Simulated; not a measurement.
# Cu2W2O8, a composed functional: a self-consistent calculation at fixed positions

Program: an electronic-structure code (development build), plane waves with its own PAW datasets. The cell is strained, with displaced atoms. It was generated, and needn't be a real material.

## Input

Lengths are in Å, energies in eV and positions fractional. Keys for the starting density, mixing and convergence are left out.

```yaml
crystal:
  lattice:
    - [4.715031, -0.015259, -0.002345]
    - [-0.752716, 5.81113, 0.02981]
    - [-0.21682, 0.140148, 4.923558]
  atoms:
    - { symbol: Cu, position: [0.517964, 0.665117, 0.260875] }
    - { symbol: Cu, position: [0.472105, 0.336291, 0.740813] }
    - { symbol: W, position: [0.982618, 0.173014, 0.244688] }
    - { symbol: W, position: [0.022913, 0.848274, 0.74643] }
    - { symbol: O, position: [0.26156, 0.378112, 0.406794] }
    - { symbol: O, position: [0.745028, 0.629826, 0.601124] }
    - { symbol: O, position: [0.216414, 0.905443, 0.43561] }
    - { symbol: O, position: [0.782572, 0.089742, 0.55099] }
    - { symbol: O, position: [0.760349, 0.358528, 0.073002] }
    - { symbol: O, position: [0.258123, 0.636291, 0.921706] }
    - { symbol: O, position: [0.791204, 0.873517, 0.082613] }
    - { symbol: O, position: [0.20665, 0.117535, 0.924017] }
kpoints:
  mp_grid: { grid: [4, 3, 4], shift: [0.5, 0.5, 0.0] }
magnetization:
  spin_polarized: false
scf:
  occupations: { method: fermi_dirac }
  lower_state_search: "off"
hamiltonian:
  pseudopotentials: { kind: paw }
  xc: { exchange: b88, correlation: lda }
basis:
  ecutwfc: 420
```

## Result

- Free energy: -38958.3196 eV per cell, -3246.5266 eV per atom (its zero depends on the PAW datasets)
- Energy extrapolated to zero smearing: -38958.2276 eV per cell
- Valence electrons: 114
- k-points at the start of the run: 24
- Spin: not polarised

Electrons near each atom are the smooth valence density's integral over a sphere (radii in Å: Cu 1.40, W 1.40, O 0.95). The spheres may overlap, only waves up to 11 Å⁻¹ are summed, and the values aren't ionic charges.

| Atom | Electrons |
|---|---|
| Cu 1 | 18.81 |
| Cu 2 | 18.79 |
| W 3 | 13.63 |
| W 4 | 13.46 |
| O 5 | 5.81 |
| O 6 | 5.78 |
| O 7 | 5.81 |
| O 8 | 5.82 |
| O 9 | 5.78 |
| O 10 | 5.67 |
| O 11 | 5.81 |
| O 12 | 5.88 |

Long-wave Fourier components of the smooth valence density, as its integral over the cell times exp(-iG·r), in electrons:

| h k l | d, Å | Re | Im |
|---|---|---|---|
| 0 1 0 | 5.806 | -3.72 | -0.21 |
| 0 0 1 | 4.923 | -1.86 | -0.21 |
| 1 0 0 | 4.670 | -8.32 | -1.34 |
| 1 -1 0 | 3.895 | 32.1 | 1.56 |
| 0 1 1 | 3.818 | 9.21 | -0.35 |
| 0 1 -1 | 3.694 | -10.2 | -0.95 |
| 1 0 -1 | 3.458 | -3.66 | 0.27 |
| 1 1 0 | 3.428 | 24.8 | -0.56 |
| 1 0 1 | 3.323 | 9.12 | -0.14 |
| 1 -1 -1 | 3.141 | -39.4 | -1.54 |
| 1 -1 1 | 2.975 | 32.2 | 1.86 |
| 0 2 0 | 2.903 | -17.5 | 1.04 |
| 1 1 -1 | 2.825 | 34.3 | -1.19 |
| 1 1 1 | 2.800 | -32.9 | -1.14 |

This state isn't known to be the ground state.
